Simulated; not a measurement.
# Cr8Sb6, a composed functional: a self-consistent calculation at fixed positions

Program: an electronic-structure code (development build), plane waves with its own PAW datasets. The cell is a known structure type with other elements put in, at an estimated volume. It was generated, and needn't be a real material.

## Input

Lengths are in Å, energies in eV and positions fractional. Keys for the starting density, mixing and convergence are left out.

```yaml
crystal:
  lattice:
    - [0.0, 3.742059, 0.0]
    - [6.955878, -1.87103, 0.0]
    - [2.0751, 0.0, -9.60582]
  atoms:
    - { symbol: Cr, position: [0.662, 0.324, 0.556] }
    - { symbol: Sb, position: [0.8225, 0.645, 0.653] }
    - { symbol: Cr, position: [0.437, 0.874, 0.7175] }
    - { symbol: Sb, position: [0.3675, 0.735, 0.982] }
    - { symbol: Cr, position: [0.0045, 0.009, 0.5005] }
    - { symbol: Cr, position: [0.5695, 0.139, 0.286] }
    - { symbol: Sb, position: [0.645, 0.29, 0.014] }
    - { symbol: Cr, position: [0.356, 0.712, 0.448] }
    - { symbol: Sb, position: [0.937, 0.874, 0.2755] }
    - { symbol: Sb, position: [0.19, 0.38, 0.353] }
    - { symbol: Sb, position: [0.066, 0.132, 0.7375] }
    - { symbol: Cr, position: [0.0, 0.0, 0.0] }
    - { symbol: Cr, position: [0.226, 0.452, 0.827] }
    - { symbol: Cr, position: [0.786, 0.572, 0.16] }
kpoints:
  mp_grid: { grid: [5, 3, 2], shift: [0.5, 0.0, 0.0] }
magnetization:
  spin_polarized: false
scf:
  occupations: { method: gaussian, width: 0.176 }
  lower_state_search: "off"
hamiltonian:
  pseudopotentials: { kind: paw }
  xc:
    exchange: { pbe: { weight: 1.0, kappa: 0.724, mu: 0.2359 } }
    correlation: lda
basis:
  ecutwfc: 420
```

## Result

- Free energy: -66575.8326 eV per cell, -4755.4166 eV per atom (its zero depends on the PAW datasets)
- Energy extrapolated to zero smearing: -66575.5761 eV per cell
- Valence electrons: 202
- k-points at the start of the run: 16
- Spin: not polarised

Electrons near each atom are the smooth valence density's integral over a sphere (radii in Å: Cr 1.40, Sb 1.40). The spheres may overlap, only waves up to 11 Å⁻¹ are summed, and the values aren't ionic charges.

| Atom | Electrons |
|---|---|
| Cr 1 | 13.33 |
| Sb 2 | 13.51 |
| Cr 3 | 13.56 |
| Sb 4 | 13.42 |
| Cr 5 | 13.47 |
| Cr 6 | 13.45 |
| Sb 7 | 13.34 |
| Cr 8 | 13.42 |
| Sb 9 | 13.53 |
| Sb 10 | 13.44 |
| Sb 11 | 13.51 |
| Cr 12 | 13.44 |
| Cr 13 | 13.46 |
| Cr 14 | 13.44 |

Long-wave Fourier components of the smooth valence density, as its integral over the cell times exp(-iG·r), in electrons:

| h k l | d, Å | Re | Im |
|---|---|---|---|
| 0 0 1 | 9.606 | -9.43 | 1.77 |
| 0 1 0 | 6.799 | 6.28 | 2.79 |
| 0 1 1 | 6.201 | -5.30 | -0.02 |
| 0 1 -1 | 5.068 | -1.67 | 0.68 |
| 0 0 2 | 4.803 | 1.77 | 1.72 |
| 0 1 2 | 4.383 | 7.70 | 2.52 |
| 1 -1 0 | 3.608 | 7.54 | -0.64 |
| 1 0 0 | 3.608 | 7.54 | 0.64 |
| 0 1 -2 | 3.583 | -8.24 | -1.52 |
| 1 0 1 | 3.442 | 12.2 | 0.76 |
| 1 -1 -1 | 3.442 | 12.2 | -0.76 |
| 0 2 1 | 3.441 | 4.79 | -0.89 |
| 0 2 0 | 3.400 | -3.19 | 3.53 |
| 1 -1 1 | 3.317 | -16.6 | -0.99 |

This state isn't known to be the ground state.
